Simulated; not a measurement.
# ScRh, PBE: a self-consistent calculation at fixed positions

Program: an electronic-structure code (development build), plane waves with its own PAW datasets. The cell matches entry 2310892 of the Crystallography Open Database, at 1.037 times its volume per atom.

## Input

Lengths are in Å, energies in eV and positions fractional. Keys for the starting density, mixing and convergence are left out.

```yaml
crystal:
  lattice:
    - [3.2429, 0.0, 0.0]
    - [0.0, 3.2429, 0.0]
    - [0.0, 0.0, 3.2429]
  atoms:
    - { symbol: Sc, position: [0.5, 0.5, 0.5] }
    - { symbol: Rh, position: [0.0, 0.0, 0.0] }
kpoints:
  mp_grid: { grid: [6, 6, 6], shift: [0.0, 0.0, 0.0] }
magnetization:
  spin_polarized: false
scf:
  occupations: { method: gaussian, width: 0.0134 }
  lower_state_search: "off"
hamiltonian:
  pseudopotentials: { kind: paw }
  xc: pbe
basis:
  ecutwfc: 420
```

## Result

- Free energy: -8540.6204 eV per cell, -4270.3102 eV per atom (its zero depends on the PAW datasets)
- Energy extrapolated to zero smearing: -8540.6204 eV per cell
- Valence electrons: 28
- k-points at the start of the run: 20
- Spin: not polarised

Electrons near each atom are the smooth valence density's integral over a sphere (radii in Å: Sc 1.40, Rh 1.40). The spheres may overlap, only waves up to 11 Å⁻¹ are summed, and the values aren't ionic charges.

| Atom | Electrons |
|---|---|
| Sc 1 | 9.72 |
| Rh 2 | 16.25 |

Long-wave Fourier components of the smooth valence density, as its integral over the cell times exp(-iG·r), in electrons:

| h k l | d, Å | Re | Im |
|---|---|---|---|
| 0 0 1 | 3.243 | 4.67 | 0.00 |
| 0 1 0 | 3.243 | 4.67 | 0.00 |
| 1 0 0 | 3.243 | 4.67 | 0.00 |
| 0 1 1 | 2.293 | 12.9 | 0.00 |
| 0 1 -1 | 2.293 | 12.9 | 0.00 |
| 1 0 1 | 2.293 | 12.9 | 0.00 |
| 1 0 -1 | 2.293 | 12.9 | 0.00 |
| 1 1 0 | 2.293 | 12.9 | 0.00 |
| 1 -1 0 | 2.293 | 12.9 | 0.00 |
| 1 1 1 | 1.872 | 2.22 | 0.00 |
| 1 1 -1 | 1.872 | 2.22 | 0.00 |
| 1 -1 1 | 1.872 | 2.22 | 0.00 |
| 1 -1 -1 | 1.872 | 2.22 | 0.00 |
| 0 0 2 | 1.621 | 7.34 | 0.00 |

This state isn't known to be the ground state.
